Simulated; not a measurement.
# EuTa, HSE06: a self-consistent calculation at fixed positions

Program: an electronic-structure code (development build), plane waves with its own PAW datasets. The cell is a known structure type with other elements put in, at an estimated volume. It was generated, and needn't be a real material.

## Input

Lengths are in Å, energies in eV and positions fractional. Keys for the starting density, mixing and convergence are left out.

```yaml
crystal:
  lattice:
    - [3.775069, 0.0, 0.0]
    - [0.0, 3.775069, 0.0]
    - [0.0, 0.0, 3.775069]
  atoms:
    - { symbol: Eu, position: [0.0, 0.0, 0.0] }
    - { symbol: Ta, position: [0.5, 0.5, 0.5] }
kpoints:
  mp_grid: { grid: [3, 3, 3], shift: [0, 0, 0] }
magnetization:
  spin_polarized: false
scf:
  occupations: { method: cold, width: 0.1275 }
hamiltonian:
  pseudopotentials: { kind: paw }
  xc: hse06
basis:
  ecutwfc: 420
```

## Result

The hybrid ran on the mesh above. Its free energy and density were then corrected to a 5×5×5 mesh, by adding the change that a PBE run showed between the two meshes.

- Free energy: -18691.1871 eV per cell, -9345.5936 eV per atom (its zero depends on the PAW datasets)
- Valence electrons: 30
- Spin: not polarised

Electrons near each atom are the smooth valence density's integral over a sphere (radii in Å: Eu 1.40, Ta 1.40). The spheres may overlap, only waves up to 11 Å⁻¹ are summed, and the values aren't ionic charges.

| Atom | Electrons |
|---|---|
| Eu 1 | 14.65 |
| Ta 2 | 10.78 |

Long-wave Fourier components of the smooth valence density, as its integral over the cell times exp(-iG·r), in electrons:

| h k l | d, Å | Re | Im |
|---|---|---|---|
| 0 0 1 | 3.775 | 3.24 | 0.00 |
| 0 1 0 | 3.775 | 3.24 | 0.00 |
| 1 0 0 | 3.775 | 3.24 | 0.00 |
| 0 1 1 | 2.669 | 13.9 | 0.00 |
| 0 1 -1 | 2.669 | 13.9 | 0.00 |
| 1 0 1 | 2.669 | 13.9 | 0.00 |
| 1 0 -1 | 2.669 | 13.9 | 0.00 |
| 1 1 0 | 2.669 | 13.9 | 0.00 |
| 1 -1 0 | 2.669 | 13.9 | 0.00 |
| 1 1 1 | 2.179 | 2.67 | 0.00 |
| 1 1 -1 | 2.179 | 2.67 | 0.00 |
| 1 -1 1 | 2.179 | 2.64 | 0.00 |
| 1 -1 -1 | 2.179 | 2.67 | 0.00 |
| 0 0 2 | 1.887 | 8.53 | 0.00 |

A later search on this cell and these settings reached a lower state, so the state above isn't the ground state.
